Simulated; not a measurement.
# P2Sn2Se6, a composed functional: a self-consistent calculation at fixed positions

Program: an electronic-structure code (development build), plane waves with its own PAW datasets. The cell is a known structure type with other elements put in, then strained and with its atoms displaced. It was generated, and needn't be a real material.

## Input

Lengths are in Å, energies in eV and positions fractional. Keys for the starting density, mixing and convergence are left out.

```yaml
crystal:
  lattice:
    - [6.690908, -0.088864, -0.010163]
    - [-3.422412, 5.829429, 0.189313]
    - [-3.381814, 2.196871, 7.083615]
  atoms:
    - { symbol: P, position: [0.560952, 0.42785, 0.678256] }
    - { symbol: Sn, position: [0.82953, 0.136475, 0.524544] }
    - { symbol: Sn, position: [0.148231, 0.841898, 0.491556] }
    - { symbol: Se, position: [0.537371, 0.050697, 0.73575] }
    - { symbol: Se, position: [0.937659, 0.776493, 0.733319] }
    - { symbol: Se, position: [0.226889, 0.437699, 0.735746] }
    - { symbol: P, position: [0.464731, 0.551391, 0.336536] }
    - { symbol: Se, position: [0.414299, 0.939006, 0.223852] }
    - { symbol: Se, position: [0.10163, 0.28413, 0.239423] }
    - { symbol: Se, position: [0.739962, 0.58645, 0.259664] }
kpoints:
  mp_grid: { grid: [3, 4, 3], shift: [0.5, 0.5, 0.5] }
magnetization:
  spin_polarized: false
scf:
  occupations: { method: cold, width: 0.0191 }
  lower_state_search: "off"
hamiltonian:
  pseudopotentials: { kind: paw }
  xc: { exchange: { b88: 0.68, slater: 0.32 }, correlation: lyp }
total_charge: -1
basis:
  ecutwfc: 420
```

## Result

- Free energy: -46040.9658 eV per cell, -4604.0966 eV per atom (its zero depends on the PAW datasets)
- Energy extrapolated to zero smearing: -46040.9658 eV per cell
- Valence electrons: 135
- k-points at the start of the run: 18
- Spin: not polarised

Electrons near each atom are the smooth valence density's integral over a sphere (radii in Å: P 1.39, Sn 1.40, Se 1.40). The spheres may overlap, only waves up to 11 Å⁻¹ are summed, and the values aren't ionic charges.

| Atom | Electrons |
|---|---|
| P 1 | 4.51 |
| Sn 2 | 12.30 |
| Sn 3 | 12.34 |
| Se 4 | 15.10 |
| Se 5 | 15.16 |
| Se 6 | 15.01 |
| P 7 | 4.98 |
| Se 8 | 14.90 |
| Se 9 | 15.07 |
| Se 10 | 15.27 |

Long-wave Fourier components of the smooth valence density, as its integral over the cell times exp(-iG·r), in electrons:

| h k l | d, Å | Re | Im |
|---|---|---|---|
| 0 0 1 | 7.006 | -30.0 | 1.53 |
| 1 -1 -1 | 5.691 | 2.85 | 5.71 |
| 1 0 0 | 5.565 | 5.23 | -5.52 |
| 0 1 0 | 5.480 | 7.93 | 3.35 |
| 0 1 1 | 5.203 | -9.17 | 3.52 |
| 1 -1 0 | 5.043 | -5.84 | -1.13 |
| 1 0 -1 | 4.964 | -10.3 | -6.33 |
| 1 -1 -2 | 3.978 | -9.52 | -5.41 |
| 1 0 1 | 3.930 | -9.20 | 0.23 |
| 0 1 -1 | 3.769 | -5.64 | -6.53 |
| 0 1 2 | 3.506 | 8.69 | -7.32 |
| 0 0 2 | 3.503 | -54.4 | -12.2 |
| 1 -2 -1 | 3.375 | -9.19 | -5.49 |
| 1 -1 1 | 3.361 | 2.23 | -1.84 |

This state isn't known to be the ground state.
